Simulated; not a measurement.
# LiSn2In2, PBE: a self-consistent calculation at fixed positions

Program: an electronic-structure code (development build), plane waves with its own PAW datasets. The cell is a crystal's, with a point defect. It was generated, and needn't be a real material.

## Input

Lengths are in Å, energies in eV and positions fractional. Keys for the starting density, mixing and convergence are left out.

```yaml
crystal:
  lattice:
    - [-6.673702, 3.280287, 3.300645]
    - [3.344939, 0.004436, 3.312384]
    - [3.356401, 3.326412, -0.007026]
  atoms:
    - { symbol: Li, position: [0.252813, 0.764255, 0.740819] }
    - { symbol: Sn, position: [0.009061, 0.998396, 0.013279] }
    - { symbol: Sn, position: [0.498655, 0.509691, 0.508617] }
    - { symbol: In, position: [0.126155, 0.378435, 0.385651] }
    - { symbol: In, position: [0.626912, 0.902674, 0.855328] }
kpoints:
  mp_grid: { grid: [3, 5, 5], shift: [0.5, 0.5, 0.0] }
magnetization:
  spin_polarized: false
scf:
  occupations: { method: fermi_dirac }
  lower_state_search: "off"
hamiltonian:
  pseudopotentials: { kind: paw }
  xc: pbe
basis:
  ecutwfc: 420
```

## Result

- Free energy: -23449.1119 eV per cell, -4689.8224 eV per atom (its zero depends on the PAW datasets)
- Energy extrapolated to zero smearing: -23449.0756 eV per cell
- Valence electrons: 57
- k-points at the start of the run: 38
- Spin: not polarised

Electrons near each atom are the smooth valence density's integral over a sphere (radii in Å: Li 1.40, Sn 1.40, In 1.40). The spheres may overlap, only waves up to 11 Å⁻¹ are summed, and the values aren't ionic charges.

| Atom | Electrons |
|---|---|
| Li 1 | 2.57 |
| Sn 2 | 12.25 |
| Sn 3 | 12.26 |
| In 4 | 11.57 |
| In 5 | 11.48 |

Long-wave Fourier components of the smooth valence density, as its integral over the cell times exp(-iG·r), in electrons:

| h k l | d, Å | Re | Im |
|---|---|---|---|
| 1 0 0 | 7.640 | -0.03 | -3.44 |
| 1 -1 -1 | 4.033 | 0.34 | 0.75 |
| 0 0 1 | 4.013 | -1.45 | 3.01 |
| 0 1 0 | 4.001 | 1.08 | 1.70 |
| 1 0 -1 | 3.852 | 18.2 | 19.1 |
| 0 1 1 | 3.841 | 18.7 | 16.3 |
| 1 -1 0 | 3.834 | 15.9 | 17.9 |
| 2 0 0 | 3.820 | 17.0 | -18.9 |
| 2 -1 -1 | 3.344 | 3.12 | -0.03 |
| 1 0 1 | 3.314 | 3.14 | -1.85 |
| 1 1 0 | 3.311 | 3.27 | 0.66 |
| 2 0 -1 | 3.058 | -0.81 | 2.10 |
| 2 -1 0 | 3.046 | 0.73 | -0.56 |
| 1 1 1 | 3.038 | 0.28 | 1.41 |

This state isn't known to be the ground state.
